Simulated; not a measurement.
# Tl2Au2As2Se6, a composed functional: a self-consistent calculation at fixed positions

Program: an electronic-structure code (development build), plane waves with its own PAW datasets. The cell is a known structure type with other elements put in, at an estimated volume, with no exact symmetry. It was generated, and needn't be a real material.

## Input

Lengths are in Å, energies in eV and positions fractional. Keys for the starting density, mixing and convergence are left out.

```yaml
crystal:
  lattice:
    - [6.14973959, 3.57340144, 0.07351215]
    - [6.06224707, -3.42398935, 0.07315003]
    - [-2.06215963, -3.52270051, -7.16701319]
  atoms:
    - { symbol: Tl, position: [0.071832, 0.255491, 0.783269] }
    - { symbol: Tl, position: [0.946886, 0.723628, 0.230789] }
    - { symbol: Au, position: [0.205141, 0.776825, 0.982149] }
    - { symbol: Au, position: [0.757586, 0.22997, 0.007505] }
    - { symbol: As, position: [0.391991, 0.022377, 0.365719] }
    - { symbol: As, position: [0.629966, 0.976502, 0.631607] }
    - { symbol: Se, position: [0.402367, 0.218672, 0.177333] }
    - { symbol: Se, position: [0.573807, 0.75851, 0.823398] }
    - { symbol: Se, position: [0.975292, 0.785082, 0.656683] }
    - { symbol: Se, position: [0.558544, 0.673543, 0.325175] }
    - { symbol: Se, position: [0.994541, 0.21116, 0.313577] }
    - { symbol: Se, position: [0.473435, 0.316027, 0.673342] }
kpoints:
  mp_grid: { grid: [4, 3, 3], shift: [0.5, 0.0, 0.5] }
magnetization:
  spin_polarized: false
scf:
  occupations: { method: methfessel_paxton, width: 0.0274 }
  lower_state_search: "off"
hamiltonian:
  pseudopotentials: { kind: paw }
  xc: { exchange: { rpbe: 0.49, slater: 0.51 }, correlation: pbe }
basis:
  ecutwfc: 420
```

## Result

- Free energy: -90474.9574 eV per cell, -7539.5798 eV per atom (its zero depends on the PAW datasets)
- Energy extrapolated to zero smearing: -90474.9574 eV per cell
- Valence electrons: 190
- k-points at the start of the run: 18
- Spin: not polarised

Electrons near each atom are the smooth valence density's integral over a sphere (radii in Å: Tl 1.40, Au 1.40, As 1.40, Se 1.40). The spheres may overlap, only waves up to 11 Å⁻¹ are summed, and the values aren't ionic charges.

| Atom | Electrons |
|---|---|
| Tl 1 | 11.15 |
| Tl 2 | 11.13 |
| Au 3 | 17.77 |
| Au 4 | 17.92 |
| As 5 | 15.24 |
| As 6 | 15.33 |
| Se 7 | 15.15 |
| Se 8 | 14.85 |
| Se 9 | 15.43 |
| Se 10 | 15.11 |
| Se 11 | 15.26 |
| Se 12 | 15.25 |

Long-wave Fourier components of the smooth valence density, as its integral over the cell times exp(-iG·r), in electrons:

| h k l | d, Å | Re | Im |
|---|---|---|---|
| 0 0 1 | 7.142 | 5.46 | -0.62 |
| 1 0 -1 | 5.906 | 20.4 | -2.14 |
| 1 1 0 | 5.856 | -6.31 | 2.04 |
| 0 1 0 | 5.791 | 26.5 | -0.19 |
| 1 1 -1 | 5.326 | 54.0 | -6.15 |
| 1 0 0 | 5.314 | -17.4 | 4.36 |
| 0 1 1 | 5.228 | -19.7 | -3.13 |
| 1 0 -2 | 4.044 | -3.68 | 1.82 |
| 0 1 -1 | 4.008 | 3.50 | -2.39 |
| 1 1 1 | 4.007 | 8.49 | 1.29 |
| 0 0 2 | 3.571 | -32.6 | 0.50 |
| 2 1 -1 | 3.556 | -13.2 | 13.1 |
| 1 1 -2 | 3.523 | -30.7 | 4.35 |
| 1 0 1 | 3.506 | -1.74 | -5.23 |

This state isn't known to be the ground state.
